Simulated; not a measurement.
# Pr6Mg6Pt6, PBE: a self-consistent calculation at fixed positions

Program: an electronic-structure code (development build), plane waves with its own PAW datasets. The cell is a slab in vacuum. It was generated, and needn't be a real material.

## Input

Lengths are in Å, energies in eV and positions fractional. Keys for the starting density, mixing and convergence are left out.

```yaml
crystal:
  lattice:
    - [9.059109, 0.0, 0.0]
    - [-3.67607, 6.787075, 0.0]
    - [0.0, 0.0, 18.046104]
  atoms:
    - { symbol: Pr, position: [0.589332, 0.969556, 0.022948] }
    - { symbol: Pr, position: [0.931, 0.153036, 0.199551] }
    - { symbol: Pr, position: [0.496277, 0.43295, 0.046191] }
    - { symbol: Pr, position: [0.769515, 0.560409, 0.253513] }
    - { symbol: Pr, position: [0.223633, 0.705118, 0.124366] }
    - { symbol: Pr, position: [0.502674, 0.826331, 0.327372] }
    - { symbol: Mg, position: [0.509343, 0.151597, 0.195864] }
    - { symbol: Mg, position: [0.827126, 0.27508, 0.361845] }
    - { symbol: Mg, position: [0.87027, 0.784342, 0.088215] }
    - { symbol: Mg, position: [0.131044, 0.883825, 0.285774] }
    - { symbol: Mg, position: [0.03261, 0.233408, 0.042697] }
    - { symbol: Mg, position: [0.355294, 0.433553, 0.239644] }
    - { symbol: Pt, position: [0.218901, 0.113417, 0.139564] }
    - { symbol: Pt, position: [0.482015, 0.213324, 0.321921] }
    - { symbol: Pt, position: [0.769444, 0.422629, 0.09047] }
    - { symbol: Pt, position: [0.138138, 0.573843, 0.278211] }
    - { symbol: Pt, position: [0.544164, 0.790073, 0.161908] }
    - { symbol: Pt, position: [0.868495, 0.902129, 0.37224] }
kpoints:
  mp_grid: { grid: [3, 3, 1], shift: [0.5, 0.0, 0.0] }
magnetization:
  spin_polarized: false
scf:
  occupations: { method: fermi_dirac }
  lower_state_search: "off"
hamiltonian:
  pseudopotentials: { kind: paw }
  xc: pbe
basis:
  ecutwfc: 420
```

## Result

- Free energy: -128288.3534 eV per cell, -7127.1307 eV per atom (its zero depends on the PAW datasets)
- Energy extrapolated to zero smearing: -128286.7236 eV per cell
- Valence electrons: 246
- k-points at the start of the run: 5
- Spin: not polarised

Electrons near each atom are the smooth valence density's integral over a sphere (radii in Å: Pr 1.40, Mg 1.40, Pt 1.40). The spheres may overlap, only waves up to 11 Å⁻¹ are summed, and the values aren't ionic charges.

| Atom | Electrons |
|---|---|
| Pr 1 | 10.44 |
| Pr 2 | 10.38 |
| Pr 3 | 10.47 |
| Pr 4 | 10.40 |
| Pr 5 | 10.45 |
| Pr 6 | 10.38 |
| Mg 7 | 9.25 |
| Mg 8 | 8.80 |
| Mg 9 | 9.02 |
| Mg 10 | 9.05 |
| Mg 11 | 8.87 |
| Mg 12 | 9.03 |
| Pt 13 | 16.91 |
| Pt 14 | 16.93 |
| Pt 15 | 16.96 |
| Pt 16 | 16.97 |
| Pt 17 | 16.98 |
| Pt 18 | 16.75 |

Long-wave Fourier components of the smooth valence density, as the integral over the cell of the density times exp(-iG·r), in electrons:

| h k l | d, Å | Re | Im |
|---|---|---|---|
| 0 0 1 | 18.046 | 57.0 | -179 |
| 0 0 2 | 9.023 | -51.8 | -36.6 |
| 1 0 0 | 7.966 | -12.4 | 12.6 |
| 1 0 1 | 7.287 | -11.4 | 6.86 |
| 1 0 -1 | 7.287 | -10.1 | -8.39 |
| 1 -1 0 | 7.098 | -1.23 | -4.43 |
| 0 1 0 | 6.787 | 8.45 | -3.25 |
| 1 -1 1 | 6.605 | -3.96 | 4.28 |
| 1 -1 -1 | 6.605 | 10.5 | -4.01 |
| 0 1 1 | 6.353 | -6.86 | -11.3 |
| 0 1 -1 | 6.353 | -9.91 | -3.01 |
| 0 0 3 | 6.015 | 23.9 | -20.2 |
| 1 0 2 | 5.972 | -6.64 | 30.1 |
| 1 0 -2 | 5.972 | 14.2 | 16.5 |

This state isn't known to be the ground state. Spin polarisation was switched off, and a magnetic state may lie much lower.
